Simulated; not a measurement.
# NbO8Sr3, a composed functional: a self-consistent calculation at fixed positions

Program: an electronic-structure code (development build), plane waves with its own PAW datasets. The cell is a known structure type with other elements put in, then strained and with its atoms displaced. It was generated, and needn't be a real material.

## Input

Lengths are in Å, energies in eV and positions fractional. Keys for the starting density, mixing and convergence are left out.

```yaml
crystal:
  lattice:
    - [-3.33542, 3.151581, 3.765791]
    - [3.195337, -3.19447, 3.680939]
    - [3.304554, 3.163605, -3.803235]
  atoms:
    - { symbol: Nb, position: [0.99473, 0.984246, 0.975795] }
    - { symbol: O, position: [0.65731, 0.66497, 0.715296] }
    - { symbol: O, position: [0.343141, 0.060209, 0.000253] }
    - { symbol: O, position: [0.963734, 0.969112, 0.288027] }
    - { symbol: O, position: [0.060343, 0.318169, 0.99777] }
    - { symbol: O, position: [0.773182, 0.776622, 0.576815] }
    - { symbol: O, position: [0.245245, 0.812166, 0.004761] }
    - { symbol: O, position: [0.20683, 0.190606, 0.439518] }
    - { symbol: O, position: [0.792332, 0.23374, 0.988845] }
    - { symbol: Sr, position: [0.763892, 0.249559, 0.50053] }
    - { symbol: Sr, position: [0.243264, 0.747085, 0.500034] }
    - { symbol: Sr, position: [0.501686, 0.509924, 0.990023] }
kpoints:
  mp_grid: { grid: [4, 4, 4], shift: [0.0, 0.0, 0.0] }
magnetization:
  spin_polarized: false
scf:
  occupations: { method: fermi_dirac }
  lower_state_search: "off"
hamiltonian:
  pseudopotentials: { kind: paw }
  xc: { exchange: { pbe: 0.23, b88: 0.77 }, correlation: pbesol }
basis:
  ecutwfc: 420
```

## Result

- Free energy: -19808.2100 eV per cell, -1650.6842 eV per atom (its zero depends on the PAW datasets)
- Energy extrapolated to zero smearing: -19808.1043 eV per cell
- Valence electrons: 91
- k-points at the start of the run: 36
- Spin: not polarised

Electrons near each atom are the smooth valence density's integral over a sphere (radii in Å: Nb 1.40, O 0.95, Sr 1.40). The spheres may overlap, only waves up to 11 Å⁻¹ are summed, and the values aren't ionic charges.

| Atom | Electrons |
|---|---|
| Nb 1 | 13.43 |
| O 2 | 5.90 |
| O 3 | 5.85 |
| O 4 | 6.02 |
| O 5 | 5.86 |
| O 6 | 5.89 |
| O 7 | 5.84 |
| O 8 | 5.95 |
| O 9 | 5.72 |
| Sr 10 | 8.10 |
| Sr 11 | 8.11 |
| Sr 12 | 8.17 |

Long-wave Fourier components of the smooth valence density, as its integral over the cell times exp(-iG·r), in electrons:

| h k l | d, Å | Re | Im |
|---|---|---|---|
| 1 0 -1 | 4.988 | 10.9 | -0.52 |
| 0 1 -1 | 4.844 | 12.1 | -0.21 |
| 0 1 0 | 4.805 | 13.1 | 0.10 |
| 1 0 0 | 4.787 | 11.5 | -0.30 |
| 1 -1 0 | 4.551 | 12.7 | 0.08 |
| 0 0 1 | 4.506 | 11.8 | 2.80 |
| 1 1 -1 | 3.721 | 6.80 | -0.71 |
| 1 -1 -1 | 3.248 | 2.68 | -2.19 |
| 1 -1 1 | 3.157 | 1.40 | 1.42 |
| 1 1 -2 | 2.919 | 14.3 | -12.5 |
| 2 0 -1 | 2.906 | 15.4 | 8.67 |
| 0 2 -1 | 2.856 | 14.8 | 10.5 |
| 1 1 0 | 2.821 | 15.3 | -10.1 |
| 2 -1 -1 | 2.728 | 0.99 | 11.6 |

This state isn't known to be the ground state.
